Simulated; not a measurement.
# Os2Hf2, PBE: a self-consistent calculation at fixed positions

Program: an electronic-structure code (development build), plane waves with its own PAW datasets. The cell is strained, with displaced atoms. It was generated, and needn't be a real material.

## Input

Lengths are in Å, energies in eV and positions fractional. Keys for the starting density, mixing and convergence are left out.

```yaml
crystal:
  lattice:
    - [6.550147, -7.1e-05, -0.005058]
    - [-3.6e-05, 3.272217, 0.002529]
    - [-0.002529, 0.002529, 3.272144]
  atoms:
    - { symbol: Os, position: [0.238215, 0.414697, 0.522438] }
    - { symbol: Os, position: [0.777561, 0.561007, 0.496322] }
    - { symbol: Hf, position: [0.059457, 0.945944, 0.083336] }
    - { symbol: Hf, position: [0.487479, 0.926943, 0.074738] }
kpoints:
  mp_grid: { grid: [3, 6, 6], shift: [0.5, 0.5, 0.5] }
magnetization:
  spin_polarized: false
scf:
  occupations: { method: fermi_dirac }
  lower_state_search: "off"
hamiltonian:
  pseudopotentials: { kind: paw }
  xc: pbe
basis:
  ecutwfc: 420
```

## Result

- Free energy: -54211.6240 eV per cell, -13552.9060 eV per atom (its zero depends on the PAW datasets)
- Energy extrapolated to zero smearing: -54211.6055 eV per cell
- Valence electrons: 84
- k-points at the start of the run: 54
- Spin: not polarised

Electrons near each atom are the smooth valence density's integral over a sphere (radii in Å: Os 1.40, Hf 1.40). The spheres may overlap, only waves up to 11 Å⁻¹ are summed, and the values aren't ionic charges.

| Atom | Electrons |
|---|---|
| Os 1 | 15.31 |
| Os 2 | 14.74 |
| Hf 3 | 24.62 |
| Hf 4 | 24.18 |

Long-wave Fourier components of the smooth valence density, as its integral over the cell times exp(-iG·r), in electrons:

| h k l | d, Å | Re | Im |
|---|---|---|---|
| 1 0 0 | 6.550 | 1.96 | -10.6 |
| 2 0 0 | 3.275 | 12.5 | -7.77 |
| 0 1 0 | 3.272 | 16.1 | 13.0 |
| 0 0 1 | 3.272 | 12.6 | -16.5 |
| 1 0 -1 | 2.929 | -1.23 | -6.30 |
| 1 -1 0 | 2.927 | 3.00 | -5.55 |
| 1 1 0 | 2.927 | -7.39 | -9.55 |
| 1 0 1 | 2.925 | -5.85 | -6.74 |
| 2 0 -1 | 2.317 | 37.6 | 4.65 |
| 0 1 1 | 2.316 | 40.2 | -2.50 |
| 2 -1 0 | 2.315 | 32.6 | -19.0 |
| 2 1 0 | 2.315 | 34.4 | 2.40 |
| 2 0 1 | 2.313 | 30.2 | -19.8 |
| 0 1 -1 | 2.312 | 28.6 | 23.5 |

This state isn't known to be the ground state.
